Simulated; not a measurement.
# KC, r2SCAN: a self-consistent calculation at fixed positions

Program: an electronic-structure code (development build), plane waves with its own PAW datasets. The system is an isolated atom, molecule or cluster in a periodic box.

## Input

Lengths are in Å, energies in eV and positions fractional. Keys for the starting density, mixing and convergence are left out.

```yaml
crystal:
  lattice:
    - [10.663917, 0.0, 0.0]
    - [0.0, 10.663917, 0.0]
    - [0.0, 0.0, 10.663917]
  atoms:
    - { symbol: K, position: [0.5, 0.5, 0.370924696], spin: 0.5 }
    - { symbol: C, position: [0.5, 0.5, 0.629075304], spin: 0.5 }
kpoints:
  mp_grid: { grid: [1, 1, 1], shift: [0.0, 0.0, 0.0] }
magnetization:
  spin_polarized: true
scf:
  occupations: { method: fermi_dirac }
hamiltonian:
  pseudopotentials: { kind: paw }
  xc: r2scan
basis:
  ecutwfc: 500
```

## Result

- Free energy: -1788.1185 eV per cell, -894.0593 eV per atom (its zero depends on the PAW datasets)
- Energy extrapolated to zero smearing: -1788.1184 eV per cell
- Valence electrons: 13
- k-points at the start of the run: 1
- Spin: collinear
- Total spin moment of the cell: about 3.0 μB

Electrons near each atom are the smooth valence density's integral over a sphere (radii in Å: K 1.40, C 1.06). The spheres may overlap, only waves up to 11 Å⁻¹ are summed, and the values aren't ionic charges. The spin moments are the program's own, from other spheres that don't overlap.

| Atom | Electrons | Spin moment, μB |
|---|---|---|
| K 1 | 7.81 | 0.04 |
| C 2 | 3.12 | 2.04 |

Long-wave Fourier components of the smooth valence density, as its integral over the cell times exp(-iG·r), in electrons:

| h k l | d, Å | Re | Im |
|---|---|---|---|
| 0 0 1 | 10.664 | -8.58 | -2.47 |
| 0 1 0 | 10.664 | -12.3 | 0.00 |
| 1 0 0 | 10.664 | -12.3 | 0.00 |
| 0 1 1 | 7.540 | 8.14 | 2.47 |
| 0 1 -1 | 7.540 | 8.14 | -2.47 |
| 1 0 1 | 7.540 | 8.14 | 2.47 |
| 1 0 -1 | 7.540 | 8.14 | -2.47 |
| 1 1 0 | 7.540 | 11.7 | 0.00 |
| 1 -1 0 | 7.540 | 11.7 | 0.00 |
| 1 1 1 | 6.157 | -7.75 | -2.47 |
| 1 1 -1 | 6.157 | -7.75 | 2.47 |
| 1 -1 1 | 6.157 | -7.75 | -2.47 |
| 1 -1 -1 | 6.157 | -7.75 | 2.47 |
| 0 0 2 | 5.332 | -0.40 | 3.24 |

This state isn't known to be the ground state.
